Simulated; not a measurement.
# CaSnB2O6, PBE: a self-consistent calculation at fixed positions

Program: an electronic-structure code (development build), plane waves with its own PAW datasets. The cell is strained, with displaced atoms. It was generated, and needn't be a real material.

## Input

Lengths are in Å, energies in eV and positions fractional. Keys for the starting density, mixing and convergence are left out.

```yaml
crystal:
  lattice:
    - [2.445021, 4.181825, 0.003306]
    - [-2.451884, 4.185787, 0.007883]
    - [-2.454646, 1.403708, 5.339324]
  atoms:
    - { symbol: Ca, position: [0.989047, 0.966215, 0.007673] }
    - { symbol: Sn, position: [0.531221, 0.956683, 0.511004] }
    - { symbol: B, position: [0.235393, 0.491155, 0.742344] }
    - { symbol: B, position: [0.803939, 0.434937, 0.303694] }
    - { symbol: O, position: [0.550772, 0.192089, 0.740906] }
    - { symbol: O, position: [0.280018, 0.807945, 0.695161] }
    - { symbol: O, position: [0.921517, 0.548982, 0.743966] }
    - { symbol: O, position: [0.49146, 0.779144, 0.274311] }
    - { symbol: O, position: [0.757055, 0.202734, 0.279944] }
    - { symbol: O, position: [0.044813, 0.477109, 0.281868] }
kpoints:
  mp_grid: { grid: [5, 5, 4], shift: [0.5, 0.5, 0.0] }
magnetization:
  spin_polarized: false
scf:
  occupations: { method: fermi_dirac }
  lower_state_search: "off"
hamiltonian:
  pseudopotentials: { kind: paw }
  xc: pbe
basis:
  ecutwfc: 420
```

## Result

- Free energy: -11563.9344 eV per cell, -1156.3934 eV per atom (its zero depends on the PAW datasets)
- Energy extrapolated to zero smearing: -11563.9344 eV per cell
- Valence electrons: 66
- k-points at the start of the run: 51
- Spin: not polarised

Electrons near each atom are the smooth valence density's integral over a sphere (radii in Å: Ca 1.40, Sn 1.40, B 1.15, O 0.95). The spheres may overlap, only waves up to 11 Å⁻¹ are summed, and the values aren't ionic charges.

| Atom | Electrons |
|---|---|
| Ca 1 | 8.68 |
| Sn 2 | 13.07 |
| B 3 | 4.07 |
| B 4 | 5.53 |
| O 5 | 5.80 |
| O 6 | 5.86 |
| O 7 | 5.94 |
| O 8 | 5.80 |
| O 9 | 5.95 |
| O 10 | 5.99 |

Long-wave Fourier components of the smooth valence density, as the integral over the cell of the density times exp(-iG·r), in electrons:

| h k l | d, Å | Re | Im |
|---|---|---|---|
| 0 0 1 | 5.335 | -9.49 | 0.33 |
| 0 1 1 | 4.092 | -4.49 | -0.66 |
| 1 0 0 | 4.083 | -3.36 | 4.81 |
| 1 1 0 | 4.045 | -4.90 | -0.56 |
| 1 0 -1 | 3.736 | 8.97 | 1.70 |
| 0 1 0 | 3.735 | 8.81 | 4.21 |
| 1 1 1 | 3.712 | 7.06 | 2.35 |
| 0 1 2 | 2.911 | 21.6 | -0.29 |
| 1 0 1 | 2.904 | 18.6 | -2.76 |
| 1 1 -1 | 2.888 | 18.0 | 4.61 |
| 0 0 2 | 2.668 | -12.7 | 0.01 |
| 1 0 -2 | 2.551 | 2.22 | -2.37 |
| 0 1 -1 | 2.549 | 0.25 | -2.76 |
| 1 1 2 | 2.546 | 0.24 | -0.14 |

This state isn't known to be the ground state.
